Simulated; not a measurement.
# Si2Pd2Ce, a composed functional: a self-consistent calculation at fixed positions

Program: an electronic-structure code (development build), plane waves with its own PAW datasets. The cell is a known structure type with other elements put in, at an estimated volume. It was generated, and needn't be a real material.

## Input

Lengths are in Å, energies in eV and positions fractional. Keys for the starting density, mixing and convergence are left out.

```yaml
crystal:
  lattice:
    - [0.0, 4.130611, 0.0]
    - [4.130611, 0.0, 0.0]
    - [2.065306, 2.065306, -4.903501]
  atoms:
    - { symbol: Si, position: [0.371, 0.371, 0.258] }
    - { symbol: Si, position: [0.629, 0.629, 0.742] }
    - { symbol: Pd, position: [0.75, 0.25, 0.5] }
    - { symbol: Pd, position: [0.25, 0.75, 0.5] }
    - { symbol: Ce, position: [0.0, 0.0, 0.0] }
kpoints:
  mp_grid: { grid: [5, 5, 4], shift: [0.5, 0.5, 0.5] }
magnetization:
  spin_polarized: false
scf:
  occupations: { method: gaussian, width: 0.0148 }
  lower_state_search: "off"
hamiltonian:
  pseudopotentials: { kind: paw }
  xc: { exchange: { pbe: 0.85, rpbe: 0.15 }, correlation: pbe }
basis:
  ecutwfc: 420
```

## Result

- Free energy: -21801.6841 eV per cell, -4360.3368 eV per atom (its zero depends on the PAW datasets)
- Energy extrapolated to zero smearing: -21801.6836 eV per cell
- Valence electrons: 56
- k-points at the start of the run: 30
- Spin: not polarised

Electrons near each atom are the smooth valence density's integral over a sphere (radii in Å: Si 1.40, Pd 1.40, Ce 1.40). The spheres may overlap, only waves up to 11 Å⁻¹ are summed, and the values aren't ionic charges.

| Atom | Electrons |
|---|---|
| Si 1 | 3.84 |
| Si 2 | 3.84 |
| Pd 3 | 17.73 |
| Pd 4 | 17.73 |
| Ce 5 | 9.33 |

Long-wave Fourier components of the smooth valence density, as its integral over the cell times exp(-iG·r), in electrons:

| h k l | d, Å | Re | Im |
|---|---|---|---|
| 0 0 1 | 4.904 | -22.4 | 0.00 |
| 0 1 1 | 3.807 | 3.84 | 0.00 |
| 1 0 1 | 3.807 | 3.84 | 0.00 |
| 0 1 0 | 3.807 | 3.84 | 0.00 |
| 1 0 0 | 3.807 | 3.84 | 0.00 |
| 1 1 1 | 2.921 | -16.6 | 0.00 |
| 1 -1 0 | 2.921 | -16.6 | 0.00 |
| 0 1 2 | 2.563 | 4.21 | 0.00 |
| 1 0 2 | 2.563 | 4.21 | 0.00 |
| 0 1 -1 | 2.563 | 4.20 | 0.00 |
| 1 0 -1 | 2.563 | 4.20 | 0.00 |
| 1 1 2 | 2.509 | 22.8 | 0.00 |
| 1 1 0 | 2.509 | 22.8 | 0.00 |
| 1 -1 1 | 2.509 | 22.8 | 0.00 |

This state isn't known to be the ground state.
